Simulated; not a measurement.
# Mo4S2, HSE06: a self-consistent calculation at fixed positions

Program: an electronic-structure code (development build), plane waves with its own PAW datasets. The cell is a known structure type with other elements put in, then strained and with its atoms displaced. It was generated, and needn't be a real material.

## Input

Lengths are in Å, energies in eV and positions fractional. Keys for the starting density, mixing and convergence are left out.

```yaml
crystal:
  lattice:
    - [-0.024205, 3.633856, 3.652048]
    - [3.589771, -0.025271, 3.653114]
    - [3.552341, 3.597492, 0.012159]
  atoms:
    - { symbol: Mo, position: [0.631236, 0.62706, 0.628039] }
    - { symbol: Mo, position: [0.136835, 0.628904, 0.620997] }
    - { symbol: Mo, position: [0.618571, 0.628687, 0.130958] }
    - { symbol: Mo, position: [0.628667, 0.127685, 0.627134] }
    - { symbol: S, position: [0.980708, 0.015796, 0.001458] }
    - { symbol: S, position: [0.250084, 0.250941, 0.236393] }
kpoints:
  mp_grid: { grid: [3, 3, 3], shift: [0, 0, 0] }
magnetization:
  spin_polarized: false
scf:
  occupations: { method: cold, width: 0.1168 }
hamiltonian:
  pseudopotentials: { kind: paw }
  xc: hse06
basis:
  ecutwfc: 420
```

## Result

The hybrid ran on the mesh above. Its free energy and density were then corrected to a 4×4×4 mesh, by adding the change that a PBE run showed between the two meshes.

- Free energy: -21630.1720 eV per cell, -3605.0287 eV per atom (its zero depends on the PAW datasets)
- Valence electrons: 68
- k-points at the start of the run: 14
- Spin: not polarised

Electrons near each atom are the smooth valence density's integral over a sphere (radii in Å: Mo 1.40, S 1.32). The spheres may overlap, only waves up to 11 Å⁻¹ are summed, and the values aren't ionic charges.

| Atom | Electrons |
|---|---|
| Mo 1 | 13.08 |
| Mo 2 | 13.06 |
| Mo 3 | 13.11 |
| Mo 4 | 13.05 |
| S 5 | 5.16 |
| S 6 | 5.17 |

Long-wave Fourier components of the smooth valence density, as its integral over the cell times exp(-iG·r), in electrons:

| h k l | d, Å | Re | Im |
|---|---|---|---|
| 0 1 0 | 4.204 | -10.2 | 10.4 |
| 1 0 0 | 4.202 | -10.9 | 10.6 |
| 1 1 1 | 4.164 | -11.3 | -9.86 |
| 0 0 1 | 4.146 | -10.3 | 10.2 |
| 1 1 0 | 3.647 | 0.98 | 0.07 |
| 1 0 1 | 3.628 | -0.45 | 0.11 |
| 0 1 1 | 3.583 | 0.55 | -0.60 |
| 2 1 1 | 2.576 | 4.09 | 1.70 |
| 1 -1 0 | 2.571 | 3.98 | 1.04 |
| 0 1 -1 | 2.568 | 4.00 | -0.70 |
| 1 2 1 | 2.560 | 3.98 | 0.04 |
| 1 0 -1 | 2.551 | 3.98 | 0.03 |
| 1 1 2 | 2.528 | 3.87 | 0.50 |
| 1 2 0 | 2.198 | 8.28 | 8.18 |

This state isn't known to be the ground state.
